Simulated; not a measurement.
# Lu2Cl2O2, r2SCAN: a self-consistent calculation at fixed positions

Program: an electronic-structure code (development build), plane waves with its own PAW datasets. The cell is a known structure type with other elements put in, at an estimated volume. It was generated, and needn't be a real material.

## Input

Lengths are in Å, energies in eV and positions fractional. Keys for the starting density, mixing and convergence are left out.

```yaml
crystal:
  lattice:
    - [3.628242, 0.0, 0.0]
    - [0.0, 3.628242, 0.0]
    - [0.0, 0.0, 8.051409]
  atoms:
    - { symbol: Lu, position: [0.75, 0.75, 0.36724] }
    - { symbol: Lu, position: [0.25, 0.25, 0.63276] }
    - { symbol: Cl, position: [0.25, 0.25, 0.1718] }
    - { symbol: Cl, position: [0.75, 0.75, 0.8282] }
    - { symbol: O, position: [0.75, 0.25, 0.5] }
    - { symbol: O, position: [0.25, 0.75, 0.5] }
kpoints:
  mp_grid: { grid: [5, 5, 3], shift: [0.0, 0.0, 0.5] }
magnetization:
  spin_polarized: false
scf:
  occupations: { method: fermi_dirac, width: 0.0171 }
  lower_state_search: "off"
hamiltonian:
  pseudopotentials: { kind: paw }
  xc: r2scan
basis:
  ecutwfc: 500
```

## Result

- Free energy: -32806.0797 eV per cell, -5467.6800 eV per atom (its zero depends on the PAW datasets)
- Energy extrapolated to zero smearing: -32806.0797 eV per cell
- Valence electrons: 76
- k-points at the start of the run: 12
- Spin: not polarised

Electrons near each atom are the smooth valence density's integral over a sphere (radii in Å: Lu 1.40, Cl 1.28, O 0.95). The spheres may overlap, only waves up to 11 Å⁻¹ are summed, and the values aren't ionic charges.

| Atom | Electrons |
|---|---|
| Lu 1 | 23.25 |
| Lu 2 | 23.25 |
| Cl 3 | 6.24 |
| Cl 4 | 6.24 |
| O 5 | 5.94 |
| O 6 | 5.94 |

Long-wave Fourier components of the smooth valence density, as the integral over the cell of the density times exp(-iG·r), in electrons:

| h k l | d, Å | Re | Im |
|---|---|---|---|
| 0 0 1 | 8.051 | -36.9 | 0.00 |
| 0 0 2 | 4.026 | 1.45 | 0.00 |
| 0 1 1 | 3.308 | 19.7 | 0.00 |
| 0 1 -1 | 3.308 | -19.7 | 0.00 |
| 1 0 1 | 3.308 | 19.7 | 0.00 |
| 1 0 -1 | 3.308 | -19.7 | 0.00 |
| 0 1 2 | 2.695 | -37.1 | 0.00 |
| 0 1 -2 | 2.695 | 37.1 | 0.00 |
| 1 0 2 | 2.695 | -37.1 | 0.00 |
| 1 0 -2 | 2.695 | 37.1 | 0.00 |
| 0 0 3 | 2.684 | 11.7 | 0.00 |
| 1 1 0 | 2.566 | -28.3 | 0.00 |
| 1 -1 0 | 2.566 | 28.3 | 0.00 |
| 1 1 1 | 2.445 | 10.1 | 0.00 |

This state isn't known to be the ground state.
